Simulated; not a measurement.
# SnSe4Cu2Hg, PBE: a self-consistent calculation at fixed positions

Program: an electronic-structure code (development build), plane waves with its own PAW datasets. The cell is strained, with displaced atoms. It was generated, and needn't be a real material.

## Input

Lengths are in Å, energies in eV and positions fractional. Keys for the starting density, mixing and convergence are left out.

```yaml
crystal:
  lattice:
    - [0.100186, 5.950282, 0.22119]
    - [5.798293, 0.100186, -0.158302]
    - [3.104286, 2.808592, -5.80721]
  atoms:
    - { symbol: Sn, position: [0.505012, 0.505815, 0.988386] }
    - { symbol: Se, position: [0.394537, 0.402891, 0.72188] }
    - { symbol: Se, position: [0.610995, 0.108039, 0.283513] }
    - { symbol: Se, position: [0.88683, 0.885059, 0.71171] }
    - { symbol: Se, position: [0.116465, 0.605839, 0.279712] }
    - { symbol: Cu, position: [0.757736, 0.245021, 0.502013] }
    - { symbol: Cu, position: [0.259582, 0.748826, 0.504546] }
    - { symbol: Hg, position: [0.001149, 0.006119, 0.987987] }
kpoints:
  mp_grid: { grid: [4, 4, 3], shift: [0.0, 0.0, 0.0] }
magnetization:
  spin_polarized: false
scf:
  occupations: { method: fermi_dirac }
  lower_state_search: "off"
hamiltonian:
  pseudopotentials: { kind: paw }
  xc: pbe
basis:
  ecutwfc: 420
```

## Result

- Free energy: -54966.0934 eV per cell, -6870.7617 eV per atom (its zero depends on the PAW datasets)
- Energy extrapolated to zero smearing: -54966.0781 eV per cell
- Valence electrons: 136
- k-points at the start of the run: 26
- Spin: not polarised

Electrons near each atom are the smooth valence density's integral over a sphere (radii in Å: Sn 1.40, Se 1.40, Cu 1.40, Hg 1.40). The spheres may overlap, only waves up to 11 Å⁻¹ are summed, and the values aren't ionic charges.

| Atom | Electrons |
|---|---|
| Sn 1 | 12.27 |
| Se 2 | 15.17 |
| Se 3 | 15.07 |
| Se 4 | 15.13 |
| Se 5 | 15.04 |
| Cu 6 | 18.61 |
| Cu 7 | 18.64 |
| Hg 8 | 18.60 |

Long-wave Fourier components of the smooth valence density, as its integral over the cell times exp(-iG·r), in electrons:

| h k l | d, Å | Re | Im |
|---|---|---|---|
| 0 0 1 | 5.820 | -17.6 | 2.78 |
| 1 0 0 | 5.457 | 4.71 | 0.40 |
| 0 1 1 | 5.303 | 3.02 | -1.26 |
| 1 0 1 | 5.133 | 4.97 | -0.45 |
| 0 1 0 | 5.072 | 4.91 | 0.82 |
| 1 1 1 | 4.223 | -7.01 | 2.21 |
| 1 -1 0 | 4.069 | -7.29 | 4.55 |
| 1 -1 -1 | 3.487 | 53.2 | -49.6 |
| 1 1 0 | 3.440 | 54.3 | 43.8 |
| 1 1 2 | 3.397 | 52.7 | -45.8 |
| 1 0 -1 | 3.366 | 5.18 | -0.62 |
| 0 1 2 | 3.309 | 8.64 | -0.41 |
| 1 -1 1 | 3.201 | 51.6 | 43.2 |
| 0 1 -1 | 3.143 | 4.85 | -0.25 |

This state isn't known to be the ground state.
